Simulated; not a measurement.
# AgY, HSE06: a self-consistent calculation at fixed positions

Program: an electronic-structure code (development build), plane waves with its own PAW datasets. The cell matches entry 1509565 of the Crystallography Open Database, at 0.975 times its volume per atom.

## Input

Lengths are in Å, energies in eV and positions fractional. Keys for the starting density, mixing and convergence are left out.

```yaml
crystal:
  lattice:
    - [3.588661, 0.0, 0.0]
    - [0.0, 3.588661, 0.0]
    - [0.0, 0.0, 3.588661]
  atoms:
    - { symbol: Ag, position: [0.0, 0.0, 0.0] }
    - { symbol: "Y", position: [0.5, 0.5, 0.5] }
kpoints:
  mp_grid: { grid: [3, 3, 3], shift: [0, 0, 0] }
magnetization:
  spin_polarized: false
scf:
  occupations: { method: fermi_dirac }
hamiltonian:
  pseudopotentials: { kind: paw }
  xc: hse06
basis:
  ecutwfc: 420
```

## Result

The hybrid ran on the mesh above. Its free energy and density were then corrected to a 5×5×5 mesh, by adding the change that a PBE run showed between the two meshes.

- Free energy: -11445.3944 eV per cell, -5722.6972 eV per atom (its zero depends on the PAW datasets)
- Valence electrons: 30
- k-points at the start of the run: 4
- Spin: not polarised

Electrons near each atom are the smooth valence density's integral over a sphere (radii in Å: Ag 1.40, Y 1.40). The spheres may overlap, only waves up to 11 Å⁻¹ are summed, and the values aren't ionic charges.

| Atom | Electrons |
|---|---|
| Ag 1 | 18.21 |
| Y 2 | 8.82 |

Long-wave Fourier components of the smooth valence density, as its integral over the cell times exp(-iG·r), in electrons:

| h k l | d, Å | Re | Im |
|---|---|---|---|
| 0 0 1 | 3.589 | 7.97 | 0.00 |
| 0 1 0 | 3.589 | 7.97 | 0.00 |
| 1 0 0 | 3.589 | 7.97 | 0.00 |
| 0 1 1 | 2.538 | 15.2 | 0.00 |
| 0 1 -1 | 2.538 | 15.2 | 0.00 |
| 1 0 1 | 2.538 | 15.2 | 0.00 |
| 1 0 -1 | 2.538 | 15.2 | 0.00 |
| 1 1 0 | 2.538 | 15.2 | 0.00 |
| 1 -1 0 | 2.538 | 15.2 | 0.00 |
| 1 1 1 | 2.072 | 5.55 | 0.00 |
| 1 1 -1 | 2.072 | 5.55 | 0.00 |
| 1 -1 1 | 2.072 | 5.55 | 0.00 |
| 1 -1 -1 | 2.072 | 5.55 | 0.00 |
| 0 0 2 | 1.794 | 9.26 | 0.00 |

This state isn't known to be the ground state.
